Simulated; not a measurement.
# GeMn3N, a composed functional: a self-consistent calculation at fixed positions

Program: an electronic-structure code (development build), plane waves with its own PAW datasets. The cell is a known structure type with other elements put in, then strained and with its atoms displaced. It was generated, and needn't be a real material.

## Input

Lengths are in Å, energies in eV and positions fractional. Keys for the starting density, mixing and convergence are left out.

```yaml
crystal:
  lattice:
    - [3.942844, -0.092223, -0.015528]
    - [-0.092223, 3.885339, 0.044184]
    - [-0.015528, 0.044184, 3.894863]
  atoms:
    - { symbol: Ge, position: [0.939777, 0.965059, 0.015649] }
    - { symbol: Mn, position: [0.025761, 0.492298, 0.514508] }
    - { symbol: Mn, position: [0.478507, 0.013142, 0.503647] }
    - { symbol: Mn, position: [0.510142, 0.482309, 0.039248] }
    - { symbol: "N", position: [0.524898, 0.477759, 0.470048] }
kpoints:
  mp_grid: { grid: [5, 5, 5], shift: [0.0, 0.0, 0.0] }
magnetization:
  spin_polarized: false
scf:
  occupations: { method: fermi_dirac }
  lower_state_search: "off"
hamiltonian:
  pseudopotentials: { kind: paw }
  xc: { exchange: b88, correlation: lda }
basis:
  ecutwfc: 420
```

## Result

- Free energy: -16527.6375 eV per cell, -3305.5275 eV per atom (its zero depends on the PAW datasets)
- Energy extrapolated to zero smearing: -16527.5054 eV per cell
- Valence electrons: 64
- k-points at the start of the run: 63
- Spin: not polarised

Electrons near each atom are the smooth valence density's integral over a sphere (radii in Å: Ge 1.40, Mn 1.40, N 1.02). The spheres may overlap, only waves up to 11 Å⁻¹ are summed, and the values aren't ionic charges.

| Atom | Electrons |
|---|---|
| Ge 1 | 13.04 |
| Mn 2 | 14.92 |
| Mn 3 | 15.13 |
| Mn 4 | 15.44 |
| N 5 | 5.35 |

Long-wave Fourier components of the smooth valence density, as its integral over the cell times exp(-iG·r), in electrons:

| h k l | d, Å | Re | Im |
|---|---|---|---|
| 1 0 0 | 3.939 | -5.62 | 1.90 |
| 0 0 1 | 3.894 | -5.13 | -3.41 |
| 0 1 0 | 3.881 | -5.01 | -1.06 |
| 1 -1 0 | 2.832 | 2.50 | -1.33 |
| 0 1 1 | 2.780 | 2.31 | 4.19 |
| 1 0 -1 | 2.779 | 1.26 | 3.63 |
| 1 0 1 | 2.760 | 2.78 | 9.38 |
| 0 1 -1 | 2.719 | 2.46 | 1.20 |
| 1 1 0 | 2.702 | 0.84 | 6.16 |
| 1 -1 -1 | 2.314 | 31.2 | 4.99 |
| 1 -1 1 | 2.267 | 29.6 | -3.59 |
| 1 1 1 | 2.231 | 29.2 | 0.22 |
| 1 1 -1 | 2.209 | 28.1 | 8.40 |
| 2 0 0 | 1.970 | 28.7 | 2.92 |

This state isn't known to be the ground state.
